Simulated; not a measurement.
# Co5Eu, PBE: a self-consistent calculation at fixed positions

Program: an electronic-structure code (development build), plane waves with its own PAW datasets. The cell is a known structure type with other elements put in, at an estimated volume. It was generated, and needn't be a real material.

## Input

Lengths are in Å, energies in eV and positions fractional. Keys for the starting density, mixing and convergence are left out.

```yaml
crystal:
  lattice:
    - [2.477654, 4.291418, 0.0]
    - [-2.477654, 4.291418, 0.0]
    - [0.0, 0.0, 3.959211]
  atoms:
    - { symbol: Co, position: [0.3333, 0.3334, 0.0] }
    - { symbol: Co, position: [0.6666, 0.6667, 0.0] }
    - { symbol: Eu, position: [0.0, 0.0, 0.0] }
    - { symbol: Co, position: [0.5, 0.5, 0.5] }
    - { symbol: Co, position: [0.5, 0.0, 0.5] }
    - { symbol: Co, position: [0.0, 0.5, 0.5] }
kpoints:
  mp_grid: { grid: [4, 4, 5], shift: [0.0, 0.0, 0.5] }
magnetization:
  spin_polarized: false
scf:
  occupations: { method: fermi_dirac }
  lower_state_search: "off"
hamiltonian:
  pseudopotentials: { kind: paw }
  xc: pbe
basis:
  ecutwfc: 420
```

## Result

- Free energy: -34390.5251 eV per cell, -5731.7542 eV per atom (its zero depends on the PAW datasets)
- Energy extrapolated to zero smearing: -34389.9934 eV per cell
- Valence electrons: 102
- k-points at the start of the run: 21
- Spin: not polarised

Electrons near each atom are the smooth valence density's integral over a sphere (radii in Å: Co 1.39, Eu 1.40). The spheres may overlap, only waves up to 11 Å⁻¹ are summed, and the values aren't ionic charges.

| Atom | Electrons |
|---|---|
| Co 1 | 16.90 |
| Co 2 | 16.90 |
| Eu 3 | 14.83 |
| Co 4 | 16.88 |
| Co 5 | 16.88 |
| Co 6 | 16.88 |

Long-wave Fourier components of the smooth valence density, as its integral over the cell times exp(-iG·r), in electrons:

| h k l | d, Å | Re | Im |
|---|---|---|---|
| 0 1 0 | 4.291 | -16.6 | 0.00 |
| 1 0 0 | 4.291 | -16.6 | 0.00 |
| 1 1 0 | 4.291 | -16.6 | 0.00 |
| 0 0 1 | 3.959 | -2.25 | 0.00 |
| 0 1 1 | 2.910 | 9.31 | 0.00 |
| 0 1 -1 | 2.910 | 9.31 | 0.00 |
| 1 0 1 | 2.910 | 9.31 | 0.00 |
| 1 0 -1 | 2.910 | 9.31 | 0.00 |
| 1 1 1 | 2.910 | 9.31 | 0.00 |
| 1 1 -1 | 2.910 | 9.31 | 0.00 |
| 1 -1 0 | 2.478 | 19.0 | 0.01 |
| 1 2 0 | 2.478 | 19.0 | -0.01 |
| 2 1 0 | 2.478 | 19.0 | 0.01 |
| 0 2 0 | 2.146 | 26.6 | 0.01 |

This state isn't known to be the ground state.
